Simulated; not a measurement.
# Bi2Os2Ca2, PBE with spin-orbit coupling: a self-consistent calculation at fixed positions

Program: an electronic-structure code (development build), plane waves with its own PAW datasets. The cell is a known structure type with other elements put in, at an estimated volume. It was generated, and needn't be a real material.

## Input

Lengths are in Å, energies in eV and positions fractional. Keys for the starting density, mixing and convergence are left out.

```yaml
crystal:
  lattice:
    - [2.290259, 3.966844, 0.0]
    - [-2.290259, 3.966844, 0.0]
    - [0.0, 0.0, 8.663234]
  atoms:
    - { symbol: Bi, position: [0.3333, 0.3334, 0.75] }
    - { symbol: Bi, position: [0.6666, 0.6667, 0.25] }
    - { symbol: Os, position: [0.0, 0.0, 0.0] }
    - { symbol: Os, position: [0.0, 0.0, 0.5] }
    - { symbol: Ca, position: [0.3333, 0.3334, 0.25] }
    - { symbol: Ca, position: [0.6666, 0.6667, 0.75] }
kpoints:
  mp_grid: { grid: [5, 5, 2], shift: [0.0, 0.0, 0.5] }
magnetization:
  noncollinear: true
  spin_orbit: true
scf:
  occupations: { method: fermi_dirac, width: 0.023 }
hamiltonian:
  pseudopotentials: { kind: paw_fr }
  xc: pbe
basis:
  ecutwfc: 420
```

## Result

- Free energy: -51328.3552 eV per cell, -8554.7259 eV per atom (its zero depends on the PAW datasets)
- Energy extrapolated to zero smearing: -51328.3413 eV per cell
- Valence electrons: 82
- k-points at the start of the run: 9
- Spin: spinor wavefunctions, with every site's spin moment under 0.01 μB

Electrons near each atom are the smooth valence density's integral over a sphere (radii in Å: Bi 1.40, Os 1.40, Ca 1.40). The spheres may overlap, only waves up to 11 Å⁻¹ are summed, and the values aren't ionic charges.

| Atom | Electrons |
|---|---|
| Bi 1 | 13.04 |
| Bi 2 | 13.04 |
| Os 3 | 14.30 |
| Os 4 | 14.30 |
| Ca 5 | 8.79 |
| Ca 6 | 8.79 |

Long-wave Fourier components of the smooth valence density, as its integral over the cell times exp(-iG·r), in electrons:

| h k l | d, Å | Re | Im |
|---|---|---|---|
| 0 0 2 | 4.332 | -11.9 | 0.00 |
| 0 1 0 | 3.967 | 5.84 | 0.01 |
| 1 0 0 | 3.967 | 5.84 | -0.01 |
| 1 1 0 | 3.967 | 5.85 | 0.00 |
| 0 1 1 | 3.607 | 5.13 | 0.00 |
| 0 1 -1 | 3.607 | -5.13 | 0.00 |
| 1 0 1 | 3.607 | 5.13 | 0.00 |
| 1 0 -1 | 3.607 | -5.13 | 0.00 |
| 1 1 1 | 3.607 | -5.13 | 0.00 |
| 1 1 -1 | 3.607 | 5.13 | 0.00 |
| 0 1 2 | 2.925 | 30.7 | 0.00 |
| 0 1 -2 | 2.925 | 30.7 | 0.00 |
| 1 0 2 | 2.925 | 30.7 | 0.00 |
| 1 0 -2 | 2.925 | 30.7 | 0.00 |

A later search on this cell and these settings reached a state 29 meV per atom lower, so the state above isn't the ground state.
